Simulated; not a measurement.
# Li2Mn2O4, LDA +U: a self-consistent calculation at fixed positions

Program: an electronic-structure code (development build), plane waves with its own PAW datasets. The cell is a known structure type with other elements put in, at an estimated volume. It was generated, and needn't be a real material.

## Input

Lengths are in Å, energies in eV and positions fractional. Keys for the starting density, mixing and convergence are left out.

```yaml
crystal:
  lattice:
    - [1.4476299, 2.50736599, 0.0]
    - [-1.4476299, 2.50736599, 0.0]
    - [0.0, -3.34315532, 9.632993]
  atoms:
    - { symbol: Li, position: [0.5, 0.5, 0.25] }
    - { symbol: Li, position: [0.5, 0.5, 0.75] }
    - { symbol: Mn, position: [0.0, 0.0, 0.0], spin: 4.5 }
    - { symbol: Mn, position: [0.0, 0.0, 0.5], spin: 4.5 }
    - { symbol: O, position: [0.2592, 0.2592, 0.3888] }
    - { symbol: O, position: [0.2592, 0.2592, 0.8888] }
    - { symbol: O, position: [0.7408, 0.7408, 0.1112] }
    - { symbol: O, position: [0.7408, 0.7408, 0.6112] }
kpoints:
  mp_grid: { grid: [7, 7, 2], shift: [0.0, 0.0, 0.5] }
magnetization:
  spin_polarized: true
scf:
  occupations: { method: fermi_dirac }
hamiltonian:
  pseudopotentials: { kind: paw }
  xc: lda
  hubbard:
    projectors: all-electron-ortho-atomic
    sites:
      - { species: Mn, l: d, u_eff: 5.28 }
      - { species: O, l: p, u_eff: 0.0 }
    v: [{ species: [Mn, O], l: [d, p], v: 0.82, r_cut: 2.382 }]
basis:
  ecutwfc: 420
```

## Result

- Free energy: -10306.9007 eV per cell, -1288.3626 eV per atom (its zero depends on the PAW datasets)
- Energy extrapolated to zero smearing: -10306.8914 eV per cell
- Valence electrons: 60
- k-points at the start of the run: 49 (the crystal's symmetry wasn't imposed)
- Spin: collinear
- Total spin moment of the cell: about 8.0 μB

Electrons near each atom are the smooth valence density's integral over a sphere (radii in Å: Li 1.40, Mn 1.40, O 0.95). The spheres may overlap, only waves up to 11 Å⁻¹ are summed, and the values aren't ionic charges. The spin moments are the program's own, from other spheres that don't overlap.

| Atom | Electrons | Spin moment, μB |
|---|---|---|
| Li 1 | 3.31 | 0.01 |
| Li 2 | 3.31 | 0.01 |
| Mn 3 | 15.28 | 3.39 |
| Mn 4 | 15.28 | 3.39 |
| O 5 | 5.73 | 0.04 |
| O 6 | 5.73 | 0.04 |
| O 7 | 5.73 | 0.04 |
| O 8 | 5.73 | 0.04 |

Long-wave Fourier components of the smooth valence density, as its integral over the cell times exp(-iG·r), in electrons:

| h k l | d, Å | Re | Im |
|---|---|---|---|
| 0 0 2 | 4.816 | 24.2 | 0.00 |
| 1 0 0 | 2.470 | 13.8 | 0.00 |
| 0 1 0 | 2.470 | 13.8 | 0.00 |
| 1 1 -2 | 2.470 | 13.8 | 0.00 |
| 0 0 4 | 2.408 | 6.89 | 0.00 |
| 1 0 -2 | 2.369 | 6.01 | 0.00 |
| 0 1 -2 | 2.369 | 6.01 | 0.00 |
| 1 1 0 | 2.369 | 6.01 | 0.00 |
| 0 1 1 | 2.300 | -0.12 | 0.00 |
| 1 0 1 | 2.300 | 0.12 | 0.00 |
| 1 0 2 | 2.060 | 30.7 | 0.00 |
| 0 1 2 | 2.060 | 30.7 | 0.00 |
| 1 1 -4 | 2.060 | 30.8 | 0.00 |
| 1 0 -4 | 1.894 | 8.11 | 0.00 |

This state isn't known to be the ground state.
